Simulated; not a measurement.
# Pd3BCe, a composed functional: a self-consistent calculation at fixed positions

Program: an electronic-structure code (development build), plane waves with its own PAW datasets. The cell is a known structure type with other elements put in, at an estimated volume. It was generated, and needn't be a real material.

## Input

Lengths are in Å, energies in eV and positions fractional. Keys for the starting density, mixing and convergence are left out.

```yaml
crystal:
  lattice:
    - [4.016157, 0.0, 0.0]
    - [0.0, 4.016157, 0.0]
    - [0.0, 0.0, 5.087802]
  atoms:
    - { symbol: Pd, position: [0.0, 0.5, 0.5] }
    - { symbol: Pd, position: [0.5, 0.0, 0.5] }
    - { symbol: B, position: [0.5, 0.5, 0.665] }
    - { symbol: Ce, position: [0.0, 0.0, 0.0] }
    - { symbol: Pd, position: [0.5, 0.5, 0.1076] }
kpoints:
  mp_grid: { grid: [3, 3, 2], shift: [0, 0, 0] }
magnetization:
  spin_polarized: false
scf:
  occupations: { method: fermi_dirac, width: 0.0195 }
hamiltonian:
  pseudopotentials: { kind: paw }
  xc:
    exchange: pbe
    correlation: pbe
    exx: { coeff: 0.457, omega: 0.248 }
basis:
  ecutwfc: 420
```

## Result

The hybrid ran on the mesh above. Its free energy and density were then corrected to a 5×5×4 mesh, by adding the change that a PBE run showed between the two meshes.

- Free energy: -27672.6607 eV per cell, -5534.5321 eV per atom (its zero depends on the PAW datasets)
- Valence electrons: 69
- Spin: not polarised

Electrons near each atom are the smooth valence density's integral over a sphere (radii in Å: Pd 1.40, B 1.15, Ce 1.40). The spheres may overlap, only waves up to 11 Å⁻¹ are summed, and the values aren't ionic charges.

| Atom | Electrons |
|---|---|
| Pd 1 | 17.57 |
| Pd 2 | 17.57 |
| B 3 | 2.79 |
| Ce 4 | 9.18 |
| Pd 5 | 17.58 |

Long-wave Fourier components of the smooth valence density, as its integral over the cell times exp(-iG·r), in electrons:

| h k l | d, Å | Re | Im |
|---|---|---|---|
| 0 0 1 | 5.088 | -11.8 | -7.63 |
| 0 1 0 | 4.016 | -9.28 | 0.00 |
| 1 0 0 | 4.016 | -9.29 | 0.00 |
| 0 1 1 | 3.152 | -4.04 | 6.32 |
| 0 1 -1 | 3.152 | -4.04 | -6.32 |
| 1 0 1 | 3.152 | -4.06 | 6.37 |
| 1 0 -1 | 3.152 | -4.06 | -6.37 |
| 1 1 0 | 2.840 | -5.94 | 0.00 |
| 1 -1 0 | 2.840 | -5.94 | 0.00 |
| 0 0 2 | 2.544 | 25.1 | -10.6 |
| 1 1 1 | 2.480 | 29.7 | -5.35 |
| 1 1 -1 | 2.480 | 29.7 | 5.35 |
| 1 -1 1 | 2.480 | 29.7 | -5.35 |
| 1 -1 -1 | 2.480 | 29.7 | 5.35 |

This state isn't known to be the ground state.
